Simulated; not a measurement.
# CsAs3Zn4, a composed functional: a self-consistent calculation at fixed positions

Program: an electronic-structure code (development build), plane waves with its own PAW datasets. The cell is a known structure type with other elements put in, at an estimated volume. It was generated, and needn't be a real material.

## Input

Lengths are in Å, energies in eV and positions fractional. Keys for the starting density, mixing and convergence are left out.

```yaml
crystal:
  lattice:
    - [4.244075, 0.0, 0.0]
    - [0.0, 4.244075, 0.0]
    - [0.0, 0.0, 10.734175]
  atoms:
    - { symbol: Cs, position: [0.0, 0.0, 0.5] }
    - { symbol: As, position: [0.5, 0.5, 0.27771] }
    - { symbol: As, position: [0.5, 0.5, 0.72229] }
    - { symbol: As, position: [0.0, 0.0, 0.0] }
    - { symbol: Zn, position: [0.0, 0.5, 0.15339] }
    - { symbol: Zn, position: [0.5, 0.0, 0.15339] }
    - { symbol: Zn, position: [0.0, 0.5, 0.84661] }
    - { symbol: Zn, position: [0.5, 0.0, 0.84661] }
kpoints:
  mp_grid: { grid: [3, 3, 1], shift: [0, 0, 0] }
magnetization:
  spin_polarized: false
scf:
  occupations: { method: fermi_dirac, width: 0.095 }
hamiltonian:
  pseudopotentials: { kind: paw }
  xc:
    exchange: pbe
    correlation: pbe
    exx: { coeff: 0.202, omega: 0.112 }
basis:
  ecutwfc: 420
```

## Result

The hybrid ran on the mesh above. Its free energy and density were then corrected to a 4×4×2 mesh, by adding the change that a PBE run showed between the two meshes.

- Free energy: -33524.5927 eV per cell, -4190.5741 eV per atom (its zero depends on the PAW datasets)
- Valence electrons: 102
- k-points at the start of the run: 3
- Spin: not polarised

Electrons near each atom are the smooth valence density's integral over a sphere (radii in Å: Cs 1.40, As 1.40, Zn 1.40). The spheres may overlap, only waves up to 11 Å⁻¹ are summed, and the values aren't ionic charges.

| Atom | Electrons |
|---|---|
| Cs 1 | 6.73 |
| As 2 | 14.20 |
| As 3 | 14.20 |
| As 4 | 14.26 |
| Zn 5 | 11.20 |
| Zn 6 | 11.20 |
| Zn 7 | 11.20 |
| Zn 8 | 11.20 |

Long-wave Fourier components of the smooth valence density, as its integral over the cell times exp(-iG·r), in electrons:

| h k l | d, Å | Re | Im |
|---|---|---|---|
| 0 0 1 | 10.734 | 27.8 | 0.00 |
| 0 0 2 | 5.367 | -20.2 | 0.00 |
| 0 1 0 | 4.244 | -7.33 | 0.00 |
| 1 0 0 | 4.244 | -7.33 | 0.00 |
| 0 1 1 | 3.947 | 11.3 | 0.00 |
| 0 1 -1 | 3.947 | 11.3 | 0.00 |
| 1 0 1 | 3.947 | 11.3 | 0.00 |
| 1 0 -1 | 3.947 | 11.3 | 0.00 |
| 0 0 3 | 3.578 | -17.1 | 0.00 |
| 0 1 2 | 3.329 | 34.7 | 0.00 |
| 0 1 -2 | 3.329 | 34.7 | 0.00 |
| 1 0 2 | 3.329 | 34.7 | 0.00 |
| 1 0 -2 | 3.329 | 34.7 | 0.00 |
| 1 1 0 | 3.001 | -0.31 | 0.00 |

This state isn't known to be the ground state.
